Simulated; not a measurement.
# Cu2N2, PBE: a self-consistent calculation at fixed positions

Program: an electronic-structure code (development build), plane waves with its own PAW datasets. The cell is a known structure type with other elements put in, at an estimated volume. It was generated, and needn't be a real material.

## Input

Lengths are in Å, energies in eV and positions fractional. Keys for the starting density, mixing and convergence are left out.

```yaml
crystal:
  lattice:
    - [1.47131183, 2.54838645, 0.0]
    - [-1.47131183, 2.54838645, 0.0]
    - [0.0, 0.0, 4.78660721]
  atoms:
    - { symbol: Cu, position: [0.66667, 0.66666, 0.0], spin: 1, spin_axis: [1.0, 0.0, 0.0] }
    - { symbol: Cu, position: [0.33334, 0.33333, 0.5], spin: 1, spin_axis: [1.0, 0.0, 0.0] }
    - { symbol: "N", position: [0.66667, 0.66666, 0.375] }
    - { symbol: "N", position: [0.33334, 0.33333, 0.875] }
kpoints:
  mp_grid: { grid: [7, 7, 4], shift: [0.0, 0.0, 0.0] }
magnetization:
  noncollinear: true
  spin_orbit: false
  spin_spiral: { q: [0.46, 0.283, 0.29] }
scf:
  occupations: { method: fermi_dirac, width: 0.0814 }
hamiltonian:
  pseudopotentials: { kind: paw }
  xc: pbe
basis:
  ecutwfc: 420
```

## Result

- Free energy: -14013.2021 eV per cell, -3503.3005 eV per atom (its zero depends on the PAW datasets)
- Energy extrapolated to zero smearing: -14013.1653 eV per cell
- Valence electrons: 48
- k-points at the start of the run: 99
- Spin: spinor wavefunctions, with every site's spin moment under 0.01 μB

Electrons near each atom are the smooth valence density's integral over a sphere (radii in Å: Cu 1.40, N 1.02). The spheres may overlap, only waves up to 11 Å⁻¹ are summed, and the values aren't ionic charges.

| Atom | Electrons |
|---|---|
| Cu 1 | 20.27 |
| Cu 2 | 20.27 |
| N 3 | 5.19 |
| N 4 | 5.19 |

Long-wave Fourier components of the smooth valence density, as its integral over the cell times exp(-iG·r), in electrons:

| h k l | d, Å | Re | Im |
|---|---|---|---|
| 0 1 0 | 2.548 | -16.2 | 0.00 |
| 1 0 0 | 2.548 | -16.2 | 0.00 |
| 1 1 0 | 2.548 | -16.2 | 0.00 |
| 0 0 2 | 2.393 | 25.6 | 5.43 |
| 0 1 1 | 2.249 | 3.06 | 18.3 |
| 0 1 -1 | 2.249 | -3.05 | 18.3 |
| 1 0 1 | 2.249 | 3.05 | 18.3 |
| 1 0 -1 | 2.249 | -3.05 | 18.3 |
| 1 1 1 | 2.249 | -3.05 | -18.3 |
| 1 1 -1 | 2.249 | 3.06 | -18.3 |
| 0 1 2 | 1.745 | -10.0 | -1.55 |
| 0 1 -2 | 1.745 | -10.0 | 1.55 |
| 1 0 2 | 1.745 | -10.0 | -1.55 |
| 1 0 -2 | 1.745 | -10.0 | 1.55 |

This state isn't known to be the ground state.
